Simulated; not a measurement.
# KRh2Ge2, a composed functional: a self-consistent calculation at fixed positions

Program: an electronic-structure code (development build), plane waves with its own PAW datasets. The cell is a known structure type with other elements put in, at an estimated volume. It was generated, and needn't be a real material.

## Input

Lengths are in Å, energies in eV and positions fractional. Keys for the starting density, mixing and convergence are left out.

```yaml
crystal:
  lattice:
    - [0.0, 3.895226, 0.0]
    - [3.895226, 0.0, 0.0]
    - [1.947613, 1.947613, -6.511767]
  atoms:
    - { symbol: K, position: [0.0, 0.0, 0.0] }
    - { symbol: Rh, position: [0.75, 0.25, 0.5] }
    - { symbol: Rh, position: [0.25, 0.75, 0.5] }
    - { symbol: Ge, position: [0.36, 0.36, 0.28] }
    - { symbol: Ge, position: [0.64, 0.64, 0.72] }
kpoints:
  mp_grid: { grid: [5, 5, 3], shift: [0.0, 0.0, 0.5] }
magnetization:
  spin_polarized: false
scf:
  occupations: { method: fermi_dirac }
  lower_state_search: "off"
hamiltonian:
  pseudopotentials: { kind: paw }
  xc:
    exchange: { pbe: { weight: 1.0, kappa: 0.95, mu: 0.2291 } }
    correlation: pbe
basis:
  ecutwfc: 420
```

## Result

- Free energy: -22970.5656 eV per cell, -4594.1131 eV per atom (its zero depends on the PAW datasets)
- Energy extrapolated to zero smearing: -22970.5251 eV per cell
- Valence electrons: 71
- k-points at the start of the run: 24
- Spin: not polarised

Electrons near each atom are the smooth valence density's integral over a sphere (radii in Å: K 1.40, Rh 1.40, Ge 1.40). The spheres may overlap, only waves up to 11 Å⁻¹ are summed, and the values aren't ionic charges.

| Atom | Electrons |
|---|---|
| K 1 | 7.90 |
| Rh 2 | 16.55 |
| Rh 3 | 16.55 |
| Ge 4 | 13.31 |
| Ge 5 | 13.31 |

Long-wave Fourier components of the smooth valence density, as its integral over the cell times exp(-iG·r), in electrons:

| h k l | d, Å | Re | Im |
|---|---|---|---|
| 0 0 1 | 6.512 | -27.7 | 0.00 |
| 0 1 0 | 3.732 | -7.80 | 0.00 |
| 1 0 0 | 3.732 | -7.80 | 0.00 |
| 0 1 1 | 3.732 | -7.80 | 0.00 |
| 1 0 1 | 3.732 | -7.80 | 0.00 |
| 0 0 2 | 3.256 | 9.36 | 0.00 |
| 0 1 -1 | 2.899 | 21.4 | 0.00 |
| 1 0 -1 | 2.899 | 21.4 | 0.00 |
| 0 1 2 | 2.899 | 21.4 | 0.00 |
| 1 0 2 | 2.899 | 21.4 | 0.00 |
| 1 1 1 | 2.754 | 3.23 | 0.00 |
| 1 -1 0 | 2.754 | 3.23 | 0.00 |
| 1 1 0 | 2.537 | 19.2 | 0.00 |
| 1 1 2 | 2.537 | 19.2 | 0.00 |

This state isn't known to be the ground state.
